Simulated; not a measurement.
# ScHg2, ωPBEh: a self-consistent calculation at fixed positions

Program: an electronic-structure code (development build), plane waves with its own PAW datasets. The cell is a known structure type with other elements put in, then strained and with its atoms displaced. It was generated, and needn't be a real material.

## Input

Lengths are in Å, energies in eV and positions fractional. Keys for the starting density, mixing and convergence are left out.

```yaml
crystal:
  lattice:
    - [0.009916, 3.021943, 3.018062]
    - [3.027101, 0.000104, 3.027874]
    - [3.022924, 3.027578, 0.004281]
  atoms:
    - { symbol: Sc, position: [0.988294, 0.908332, 0.073463] }
    - { symbol: Hg, position: [0.232533, 0.254965, 0.232506] }
    - { symbol: Hg, position: [0.776175, 0.765776, 0.731044] }
kpoints:
  mp_grid: { grid: [3, 3, 3], shift: [0, 0, 0] }
magnetization:
  spin_polarized: false
scf:
  occupations: { method: gaussian, width: 0.1639 }
hamiltonian:
  pseudopotentials: { kind: paw }
  xc: wpbeh
basis:
  ecutwfc: 420
```

## Result

The hybrid ran on the mesh above. Its free energy and density were then corrected to a 5×5×5 mesh, by adding the change that a PBE run showed between the two meshes.

- Free energy: -29743.3251 eV per cell, -9914.4417 eV per atom (its zero depends on the PAW datasets)
- Valence electrons: 51
- k-points at the start of the run: 14
- Spin: not polarised

Electrons near each atom are the smooth valence density's integral over a sphere (radii in Å: Sc 1.40, Hg 1.40). The spheres may overlap, only waves up to 11 Å⁻¹ are summed, and the values aren't ionic charges.

| Atom | Electrons |
|---|---|
| Sc 1 | 10.43 |
| Hg 2 | 19.04 |
| Hg 3 | 19.05 |

Long-wave Fourier components of the smooth valence density, as its integral over the cell times exp(-iG·r), in electrons:

| h k l | d, Å | Re | Im |
|---|---|---|---|
| 1 1 1 | 3.495 | 2.34 | 1.23 |
| 0 1 0 | 3.495 | 6.87 | 3.84 |
| 0 0 1 | 3.488 | 6.20 | -3.20 |
| 1 0 0 | 3.480 | 10.9 | 0.42 |
| 1 0 1 | 3.025 | -18.9 | -4.63 |
| 1 1 0 | 3.021 | -19.5 | 6.23 |
| 0 1 1 | 3.020 | -18.7 | -0.50 |
| 1 2 1 | 2.141 | 20.0 | 2.34 |
| 0 1 -1 | 2.139 | 19.1 | 0.78 |
| 1 1 2 | 2.139 | 21.0 | 1.11 |
| 2 1 1 | 2.135 | 20.6 | 1.06 |
| 1 -1 0 | 2.135 | 20.9 | -1.50 |
| 1 0 -1 | 2.131 | 20.5 | -0.11 |
| 1 2 0 | 1.825 | -1.49 | 3.80 |

This state isn't known to be the ground state.
